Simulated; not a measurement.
# GaBaGeH, PBEsol with spin-orbit coupling: a self-consistent calculation at fixed positions

Program: an electronic-structure code (development build), plane waves with its own PAW datasets. The cell matches entry 4124024 of the Crystallography Open Database, at 1.033 times its volume per atom.

## Input

Lengths are in Å, energies in eV and positions fractional. Keys for the starting density, mixing and convergence are left out.

```yaml
crystal:
  lattice:
    - [2.211602, 3.830603, 0.0]
    - [-2.211602, 3.830603, 0.0]
    - [0.0, 0.0, 5.325777]
  atoms:
    - { symbol: Ga, position: [0.6667, 0.6666, 0.5506] }
    - { symbol: Ba, position: [0.0, 0.0, 0.0] }
    - { symbol: Ge, position: [0.3333, 0.3334, 0.4463] }
    - { symbol: H, position: [0.6667, 0.6666, 0.883] }
kpoints:
  mp_grid: { grid: [5, 5, 4], shift: [0.0, 0.0, 0.0] }
magnetization:
  noncollinear: true
  spin_orbit: true
scf:
  occupations: { method: fermi_dirac }
hamiltonian:
  pseudopotentials: { kind: paw_fr }
  xc: pbesol
basis:
  ecutwfc: 420
```

## Result

- Free energy: -13881.8780 eV per cell, -3470.4695 eV per atom (its zero depends on the PAW datasets)
- Energy extrapolated to zero smearing: -13881.8739 eV per cell
- Valence electrons: 38
- k-points at the start of the run: 33
- Spin: spinor wavefunctions, with every site's spin moment under 0.01 μB

Electrons near each atom are the smooth valence density's integral over a sphere (radii in Å: Ga 1.40, Ba 1.40, Ge 1.40, H 0.66). The spheres may overlap, only waves up to 11 Å⁻¹ are summed, and the values aren't ionic charges.

| Atom | Electrons |
|---|---|
| Ga 1 | 12.06 |
| Ba 2 | 7.36 |
| Ge 3 | 12.90 |
| H 4 | 0.65 |

Long-wave Fourier components of the smooth valence density, as its integral over the cell times exp(-iG·r), in electrons:

| h k l | d, Å | Re | Im |
|---|---|---|---|
| 0 0 1 | 5.326 | -14.9 | 0.09 |
| 0 1 0 | 3.831 | -6.12 | 0.00 |
| 1 0 0 | 3.831 | -6.11 | 0.00 |
| 1 1 0 | 3.831 | -6.11 | 0.00 |
| 0 1 1 | 3.110 | 6.62 | 0.90 |
| 0 1 -1 | 3.110 | 18.2 | 0.97 |
| 1 0 1 | 3.110 | 6.61 | 0.90 |
| 1 0 -1 | 3.110 | 18.2 | 0.97 |
| 1 1 1 | 3.110 | 18.2 | -0.97 |
| 1 1 -1 | 3.110 | 6.61 | -0.90 |
| 0 0 2 | 2.663 | 16.4 | 1.21 |
| 1 2 0 | 2.212 | 17.3 | 0.00 |
| 1 -1 0 | 2.212 | 17.3 | 0.00 |
| 2 1 0 | 2.212 | 17.3 | 0.00 |

This state isn't known to be the ground state.
